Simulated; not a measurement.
# Mn2O4, HSE06: a self-consistent calculation at fixed positions

Program: an electronic-structure code (development build), plane waves with its own PAW datasets. The cell is a known structure type with other elements put in, then strained and with its atoms displaced. It was generated, and needn't be a real material.

## Input

Lengths are in Å, energies in eV and positions fractional. Keys for the starting density, mixing and convergence are left out.

```yaml
crystal:
  lattice:
    - [4.617971, 0.088465, 0.009105]
    - [0.088465, 4.579724, 0.172676]
    - [0.006185, 0.117297, 3.196535]
  atoms:
    - { symbol: Mn, position: [0.01504, 0.993112, 0.021869], spin: 4.5 }
    - { symbol: Mn, position: [0.496295, 0.492045, 0.481562], spin: 4.5 }
    - { symbol: O, position: [0.286333, 0.305631, 0.01014] }
    - { symbol: O, position: [0.172251, 0.814177, 0.513546] }
    - { symbol: O, position: [0.6848, 0.697604, 0.011115] }
    - { symbol: O, position: [0.789461, 0.200477, 0.502528] }
kpoints:
  mp_grid: { grid: [4, 4, 6], shift: [0, 0, 0] }
magnetization:
  spin_polarized: true
scf:
  occupations: { method: fermi_dirac, width: 0.0961 }
hamiltonian:
  pseudopotentials: { kind: paw }
  xc: hse06
basis:
  ecutwfc: 420
```

## Result

- Free energy: -10062.3498 eV per cell, -1677.0583 eV per atom (its zero depends on the PAW datasets)
- Energy extrapolated to zero smearing: -10062.3406 eV per cell
- Valence electrons: 54
- k-points at the start of the run: 52
- Spin: collinear
- Total spin moment of the cell: about 6.0 μB

Electrons near each atom are the smooth valence density's integral over a sphere (radii in Å: Mn 1.40, O 0.95). The spheres may overlap, only waves up to 11 Å⁻¹ are summed, and the values aren't ionic charges. The spin moments are the program's own, from other spheres that don't overlap.

| Atom | Electrons | Spin moment, μB |
|---|---|---|
| Mn 1 | 14.76 | 2.92 |
| Mn 2 | 14.69 | 2.96 |
| O 3 | 5.62 | -0.21 |
| O 4 | 5.68 | -0.14 |
| O 5 | 5.58 | -0.26 |
| O 6 | 5.63 | -0.21 |

Long-wave Fourier components of the smooth valence density, as its integral over the cell times exp(-iG·r), in electrons:

| h k l | d, Å | Re | Im |
|---|---|---|---|
| 1 0 0 | 4.615 | 0.42 | -1.26 |
| 0 1 0 | 4.568 | 0.17 | -0.23 |
| 1 1 0 | 3.311 | 23.1 | 0.32 |
| 0 0 1 | 3.190 | -0.06 | -2.82 |
| 1 -1 0 | 3.186 | 23.0 | -1.96 |
| 0 1 1 | 2.711 | 12.9 | 1.17 |
| 1 0 1 | 2.626 | 13.1 | -1.09 |
| 1 0 -1 | 2.622 | 12.8 | -1.40 |
| 0 1 -1 | 2.529 | 12.8 | 0.84 |
| 1 1 1 | 2.363 | -13.2 | -3.51 |
| 1 -1 -1 | 2.313 | 12.3 | 3.57 |
| 2 0 0 | 2.308 | 6.09 | -3.51 |
| 0 2 0 | 2.284 | 6.00 | 2.20 |
| 1 1 -1 | 2.236 | -12.3 | -0.61 |

This state isn't known to be the ground state.
